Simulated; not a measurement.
# O4PbBa2, a composed functional: a self-consistent calculation at fixed positions

Program: an electronic-structure code (development build), plane waves with its own PAW datasets. The cell matches entry 2020363 of the Crystallography Open Database, at 1.042 times its volume per atom.

## Input

Lengths are in Å, energies in eV and positions fractional. Keys for the starting density, mixing and convergence are left out.

```yaml
crystal:
  lattice:
    - [0.0, 4.35657, 0.0]
    - [4.35657, 0.0, 0.0]
    - [2.178285, 2.178285, -6.706725]
  atoms:
    - { symbol: O, position: [0.5, 0.0, 0.0] }
    - { symbol: O, position: [0.0, 0.5, 0.0] }
    - { symbol: Pb, position: [0.0, 0.0, 0.0] }
    - { symbol: Ba, position: [0.3554, 0.3554, 0.2892] }
    - { symbol: Ba, position: [0.6446, 0.6446, 0.7108] }
    - { symbol: O, position: [0.1619, 0.1619, 0.6762] }
    - { symbol: O, position: [0.8381, 0.8381, 0.3238] }
kpoints:
  mp_grid: { grid: [3, 3, 2], shift: [0, 0, 0] }
magnetization:
  spin_polarized: false
scf:
  occupations: { method: fermi_dirac }
hamiltonian:
  pseudopotentials: { kind: paw }
  xc:
    exchange: pbe
    correlation: pbe
    exx: { coeff: 0.345, omega: 0.158 }
basis:
  ecutwfc: 420
```

## Result

The hybrid ran on the mesh above. Its free energy and density were then corrected to a 4×4×3 mesh, by adding the change that a PBE run showed between the two meshes.

- Free energy: -26096.2015 eV per cell, -3728.0288 eV per atom (its zero depends on the PAW datasets)
- Valence electrons: 58
- k-points at the start of the run: 8
- Spin: not polarised

Electrons near each atom are the smooth valence density's integral over a sphere (radii in Å: O 0.95, Pb 1.40, Ba 1.40). The spheres may overlap, only waves up to 11 Å⁻¹ are summed, and the values aren't ionic charges.

| Atom | Electrons |
|---|---|
| O 1 | 5.70 |
| O 2 | 5.70 |
| Pb 3 | 12.15 |
| Ba 4 | 7.34 |
| Ba 5 | 7.34 |
| O 6 | 5.62 |
| O 7 | 5.62 |

Long-wave Fourier components of the smooth valence density, as its integral over the cell times exp(-iG·r), in electrons:

| h k l | d, Å | Re | Im |
|---|---|---|---|
| 0 0 1 | 6.707 | 14.6 | 0.00 |
| 0 1 0 | 4.144 | 8.55 | 0.00 |
| 0 1 1 | 4.144 | 8.55 | 0.00 |
| 1 0 0 | 4.144 | 8.55 | 0.00 |
| 1 0 1 | 4.144 | 8.55 | 0.00 |
| 0 0 2 | 3.353 | 4.68 | 0.00 |
| 0 1 2 | 3.120 | 4.99 | 0.00 |
| 0 1 -1 | 3.120 | 4.99 | 0.00 |
| 1 0 2 | 3.120 | 4.99 | 0.00 |
| 1 0 -1 | 3.120 | 4.99 | 0.00 |
| 1 1 1 | 3.081 | 14.9 | 0.00 |
| 1 -1 0 | 3.081 | 14.9 | 0.00 |
| 1 1 0 | 2.799 | -7.26 | 0.00 |
| 1 1 2 | 2.799 | -7.26 | 0.00 |

This state isn't known to be the ground state.
